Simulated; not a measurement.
# KAs4O6I, PBE: a self-consistent calculation at fixed positions

Program: an electronic-structure code (development build), plane waves with its own PAW datasets. The cell is a crystal's, with a point defect. It was generated, and needn't be a real material. It carries a charge of -2 e.

## Input

Lengths are in Å, energies in eV and positions fractional. Keys for the starting density, mixing and convergence are left out.

```yaml
crystal:
  lattice:
    - [5.45427, 0.017921, 0.023018]
    - [-2.711615, 4.683563, -0.033898]
    - [0.03921, -0.044039, 9.398753]
  atoms:
    - { symbol: K, position: [0.005115, 0.991956, 0.494093] }
    - { symbol: As, position: [0.329409, 0.671895, 0.209299] }
    - { symbol: As, position: [0.664108, 0.322718, 0.205088] }
    - { symbol: As, position: [0.33682, 0.683812, 0.788023] }
    - { symbol: As, position: [0.702274, 0.351131, 0.801921] }
    - { symbol: O, position: [0.518026, 0.003501, 0.319078] }
    - { symbol: O, position: [0.514322, 0.503535, 0.304253] }
    - { symbol: O, position: [0.001234, 0.499052, 0.319115] }
    - { symbol: O, position: [0.018714, 0.504766, 0.686423] }
    - { symbol: O, position: [0.499033, 0.499978, 0.678414] }
    - { symbol: O, position: [0.500477, 0.006361, 0.689368] }
    - { symbol: I, position: [0.99204, 0.996928, 0.998531] }
kpoints:
  mp_grid: { grid: [4, 4, 2], shift: [0.5, 0.0, 0.5] }
magnetization:
  spin_polarized: false
scf:
  occupations: { method: fermi_dirac, width: 0.0184 }
hamiltonian:
  pseudopotentials: { kind: paw }
  xc: pbe
total_charge: -2
basis:
  ecutwfc: 420
```

## Result

- Free energy: -31863.7033 eV per cell, -2655.3086 eV per atom (its zero depends on the PAW datasets)
- Energy extrapolated to zero smearing: -31863.6997 eV per cell
- Valence electrons: 124
- k-points at the start of the run: 16
- Spin: not polarised

Electrons near each atom are the smooth valence density's integral over a sphere (radii in Å: K 1.40, As 1.40, O 0.95, I 1.40). The spheres may overlap, only waves up to 11 Å⁻¹ are summed, and the values aren't ionic charges.

| Atom | Electrons |
|---|---|
| K 1 | 7.80 |
| As 2 | 14.71 |
| As 3 | 14.83 |
| As 4 | 15.04 |
| As 5 | 14.46 |
| O 6 | 5.75 |
| O 7 | 5.76 |
| O 8 | 5.72 |
| O 9 | 5.80 |
| O 10 | 5.65 |
| O 11 | 5.76 |
| I 12 | 15.16 |

Long-wave Fourier components of the smooth valence density, as the integral over the cell of the density times exp(-iG·r), in electrons:

| h k l | d, Å | Re | Im |
|---|---|---|---|
| 0 0 1 | 9.398 | 9.46 | -0.30 |
| 1 0 0 | 4.729 | -12.9 | 1.87 |
| 1 -1 0 | 4.702 | -18.3 | 0.49 |
| 0 0 2 | 4.699 | -43.2 | 1.08 |
| 0 1 0 | 4.692 | -14.1 | 1.65 |
| 1 0 1 | 4.229 | 4.87 | 4.07 |
| 1 -1 1 | 4.225 | 2.85 | -1.53 |
| 1 0 -1 | 4.220 | 4.31 | 0.19 |
| 0 1 -1 | 4.214 | 5.84 | -0.06 |
| 1 -1 -1 | 4.185 | 3.89 | 0.86 |
| 0 1 1 | 4.182 | 2.74 | -1.61 |
| 1 -1 2 | 3.344 | 43.5 | -2.89 |
| 1 0 2 | 3.338 | 36.6 | 2.83 |
| 0 1 -2 | 3.336 | 39.8 | -1.98 |

This state isn't known to be the ground state.
